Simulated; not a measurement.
# S4InCr, revPBE0: a self-consistent calculation at fixed positions

Program: an electronic-structure code (development build), plane waves with its own PAW datasets. The cell is a known structure type with other elements put in, at an estimated volume. It was generated, and needn't be a real material.

## Input

Lengths are in Å, energies in eV and positions fractional. Keys for the starting density, mixing and convergence are left out.

```yaml
crystal:
  lattice:
    - [0.0, 5.47770684, 0.0]
    - [5.47770684, 0.0, 0.0]
    - [2.73885342, 2.73885342, -4.41197419]
  atoms:
    - { symbol: S, position: [0.3691, 0.4359, 0.7396] }
    - { symbol: S, position: [0.5641, 0.1087, 0.2604] }
    - { symbol: S, position: [0.8913, 0.8245, 0.7396] }
    - { symbol: S, position: [0.1755, 0.6309, 0.2604] }
    - { symbol: In, position: [0.0, 0.0, 0.0] }
    - { symbol: Cr, position: [0.25, 0.75, 0.5], spin: 3.0 }
kpoints:
  mp_grid: { grid: [4, 4, 4], shift: [0, 0, 0] }
magnetization:
  spin_polarized: true
scf:
  occupations: { method: fermi_dirac }
hamiltonian:
  pseudopotentials: { kind: paw }
  xc: revpbe0
basis:
  ecutwfc: 420
```

## Result

- Free energy: -12603.8943 eV per cell, -2100.6491 eV per atom (its zero depends on the PAW datasets)
- Energy extrapolated to zero smearing: -12603.8943 eV per cell
- Valence electrons: 51
- k-points at the start of the run: 14
- Spin: collinear
- Total spin moment of the cell: about 1.0 μB

Electrons near each atom are the smooth valence density's integral over a sphere (radii in Å: S 1.32, In 1.40, Cr 1.40). The spheres may overlap, only waves up to 11 Å⁻¹ are summed, and the values aren't ionic charges. The spin moments are the program's own, from other spheres that don't overlap.

| Atom | Electrons | Spin moment, μB |
|---|---|---|
| S 1 | 5.57 | -0.03 |
| S 2 | 5.57 | -0.03 |
| S 3 | 5.57 | -0.03 |
| S 4 | 5.57 | -0.03 |
| In 5 | 11.62 | 0.03 |
| Cr 6 | 14.98 | 0.92 |

Long-wave Fourier components of the smooth valence density, as its integral over the cell times exp(-iG·r), in electrons:

| h k l | d, Å | Re | Im |
|---|---|---|---|
| 0 1 0 | 4.654 | 8.29 | 14.1 |
| 0 1 1 | 4.654 | 8.29 | -14.1 |
| 1 0 0 | 4.654 | 8.29 | -14.1 |
| 1 0 1 | 4.654 | 8.29 | 14.1 |
| 0 0 1 | 4.412 | -2.76 | 0.00 |
| 1 1 1 | 3.873 | -2.09 | 0.00 |
| 1 -1 0 | 3.873 | -2.09 | 0.00 |
| 1 1 0 | 2.911 | 16.5 | 9.35 |
| 1 1 2 | 2.911 | 16.5 | -9.35 |
| 1 -1 1 | 2.911 | 16.5 | 9.35 |
| 1 -1 -1 | 2.911 | 16.5 | -9.35 |
| 0 2 1 | 2.739 | 7.97 | 0.00 |
| 2 0 1 | 2.739 | 7.97 | 0.00 |
| 0 1 2 | 2.591 | 7.38 | 7.30 |

This state isn't known to be the ground state. A hybrid can settle in a wrong state on a partly filled d or f shell, so these values are doubtful.
